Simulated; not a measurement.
# Se10Ge2, a composed functional: a self-consistent calculation at fixed positions

Program: an electronic-structure code (development build), plane waves with its own PAW datasets. The cell is a known structure type with other elements put in, at an estimated volume, with no exact symmetry. It was generated, and needn't be a real material.

## Input

Lengths are in Å, energies in eV and positions fractional. Keys for the starting density, mixing and convergence are left out.

```yaml
crystal:
  lattice:
    - [3.63432049, 6.37217827, 0.01887223]
    - [-3.4376392, 6.2586241, -0.24840321]
    - [0.28583185, -0.14171995, 7.8512823]
  atoms:
    - { symbol: Se, position: [0.357264, 0.333893, 0.542658] }
    - { symbol: Se, position: [0.682717, 0.647518, 0.031556] }
    - { symbol: Se, position: [0.331961, 0.328771, 0.961109] }
    - { symbol: Se, position: [0.691935, 0.660229, 0.458317] }
    - { symbol: Ge, position: [0.328368, 0.325423, 0.255724] }
    - { symbol: Ge, position: [0.651784, 0.65911, 0.731574] }
    - { symbol: Se, position: [0.147452, 0.160206, 0.244562] }
    - { symbol: Se, position: [0.851356, 0.308431, 0.734632] }
    - { symbol: Se, position: [0.68514, 0.162423, 0.247688] }
    - { symbol: Se, position: [0.847219, 0.826666, 0.747379] }
    - { symbol: Se, position: [0.165543, 0.681951, 0.25079] }
    - { symbol: Se, position: [0.300795, 0.862951, 0.759546] }
kpoints:
  mp_grid: { grid: [3, 3, 3], shift: [0.0, 0.5, 0.5] }
magnetization:
  spin_polarized: false
scf:
  occupations: { method: fermi_dirac }
  lower_state_search: "off"
hamiltonian:
  pseudopotentials: { kind: paw }
  xc:
    exchange: { pbe: { weight: 1.0, kappa: 0.888, mu: 0.1833 } }
    correlation: { pbe: { weight: 1.0, beta: 0.0878 } }
basis:
  ecutwfc: 420
```

## Result

- Free energy: -62997.9310 eV per cell, -5249.8276 eV per atom (its zero depends on the PAW datasets)
- Energy extrapolated to zero smearing: -62997.6573 eV per cell
- Valence electrons: 188
- k-points at the start of the run: 14
- Spin: not polarised

Electrons near each atom are the smooth valence density's integral over a sphere (radii in Å: Se 1.40, Ge 1.40). The spheres may overlap, only waves up to 11 Å⁻¹ are summed, and the values aren't ionic charges.

| Atom | Electrons |
|---|---|
| Se 1 | 14.79 |
| Se 2 | 14.69 |
| Se 3 | 14.74 |
| Se 4 | 14.90 |
| Ge 5 | 13.99 |
| Ge 6 | 14.03 |
| Se 7 | 14.90 |
| Se 8 | 14.95 |
| Se 9 | 14.83 |
| Se 10 | 14.78 |
| Se 11 | 14.90 |
| Se 12 | 14.89 |

Long-wave Fourier components of the smooth valence density, as its integral over the cell times exp(-iG·r), in electrons:

| h k l | d, Å | Re | Im |
|---|---|---|---|
| 0 0 1 | 7.831 | -1.81 | 0.59 |
| 1 1 0 | 6.310 | -20.3 | -1.50 |
| 1 0 0 | 6.248 | -17.8 | 0.90 |
| 0 1 0 | 6.071 | -22.7 | -3.11 |
| 1 1 -1 | 5.007 | -30.3 | -1.33 |
| 0 1 -1 | 5.003 | 31.3 | -1.18 |
| 1 0 1 | 5.001 | -27.0 | -5.09 |
| 1 1 1 | 4.824 | 29.3 | -1.51 |
| 1 0 -1 | 4.774 | 28.5 | -3.39 |
| 0 1 1 | 4.617 | -27.6 | 0.24 |
| 0 0 2 | 3.915 | -52.1 | -3.23 |
| 2 1 0 | 3.668 | 44.6 | -7.57 |
| 1 2 0 | 3.561 | 44.4 | -2.30 |
| 1 -1 0 | 3.527 | 44.9 | -8.13 |

This state isn't known to be the ground state.
